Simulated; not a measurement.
# InH2Cl6Na, PBE: a self-consistent calculation at fixed positions

Program: an electronic-structure code (development build), plane waves with its own PAW datasets. The cell is a known structure type with other elements put in, then strained and with its atoms displaced. It was generated, and needn't be a real material.

## Input

Lengths are in Å, energies in eV and positions fractional. Keys for the starting density, mixing and convergence are left out.

```yaml
crystal:
  lattice:
    - [0.090634, 4.783499, 4.781861]
    - [4.786684, -0.075297, 4.947792]
    - [4.568051, 4.730797, 0.143336]
  atoms:
    - { symbol: In, position: [0.506723, 0.479241, 0.512006] }
    - { symbol: H, position: [0.24107, 0.244432, 0.259412] }
    - { symbol: H, position: [0.76229, 0.760376, 0.741346] }
    - { symbol: Cl, position: [0.749229, 0.264204, 0.24965] }
    - { symbol: Cl, position: [0.253113, 0.741333, 0.261171] }
    - { symbol: Cl, position: [0.25807, 0.738908, 0.739602] }
    - { symbol: Cl, position: [0.735495, 0.254576, 0.740594] }
    - { symbol: Cl, position: [0.256365, 0.26265, 0.74419] }
    - { symbol: Cl, position: [0.749769, 0.735741, 0.26237] }
    - { symbol: Na, position: [0.006838, 0.004909, 0.998344] }
kpoints:
  mp_grid: { grid: [4, 3, 4], shift: [0.0, 0.5, 0.5] }
magnetization:
  spin_polarized: false
scf:
  occupations: { method: fermi_dirac }
  lower_state_search: "off"
hamiltonian:
  pseudopotentials: { kind: paw }
  xc: pbe
basis:
  ecutwfc: 420
```

## Result

- Free energy: -13590.3478 eV per cell, -1359.0348 eV per atom (its zero depends on the PAW datasets)
- Energy extrapolated to zero smearing: -13590.1682 eV per cell
- Valence electrons: 66
- k-points at the start of the run: 24
- Spin: not polarised

Electrons near each atom are the smooth valence density's integral over a sphere (radii in Å: In 1.40, H 0.66, Cl 1.28, Na 1.40). The spheres may overlap, only waves up to 11 Å⁻¹ are summed, and the values aren't ionic charges.

| Atom | Electrons |
|---|---|
| In 1 | 12.23 |
| H 2 | 0.34 |
| H 3 | 0.34 |
| Cl 4 | 6.33 |
| Cl 5 | 6.19 |
| Cl 6 | 6.27 |
| Cl 7 | 6.32 |
| Cl 8 | 6.30 |
| Cl 9 | 6.19 |
| Na 10 | 8.73 |

Long-wave Fourier components of the smooth valence density, as its integral over the cell times exp(-iG·r), in electrons:

| h k l | d, Å | Re | Im |
|---|---|---|---|
| 0 1 0 | 5.649 | -4.93 | -1.66 |
| 1 1 1 | 5.530 | -5.17 | -0.67 |
| 1 0 0 | 5.389 | -3.68 | 0.10 |
| 0 0 1 | 5.307 | -4.36 | 0.87 |
| 1 0 1 | 4.793 | 27.0 | -2.06 |
| 1 1 0 | 4.785 | 27.0 | 0.68 |
| 0 1 1 | 4.623 | 26.7 | 0.07 |
| 1 2 1 | 3.439 | 8.04 | 1.27 |
| 0 1 -1 | 3.392 | 7.97 | 0.71 |
| 2 1 1 | 3.381 | 8.09 | -1.41 |
| 1 -1 0 | 3.373 | 7.93 | -1.79 |
| 1 1 2 | 3.284 | 8.08 | -1.92 |
| 1 0 -1 | 3.221 | 7.97 | 0.64 |
| 1 2 0 | 2.942 | -0.61 | -2.28 |

This state isn't known to be the ground state.
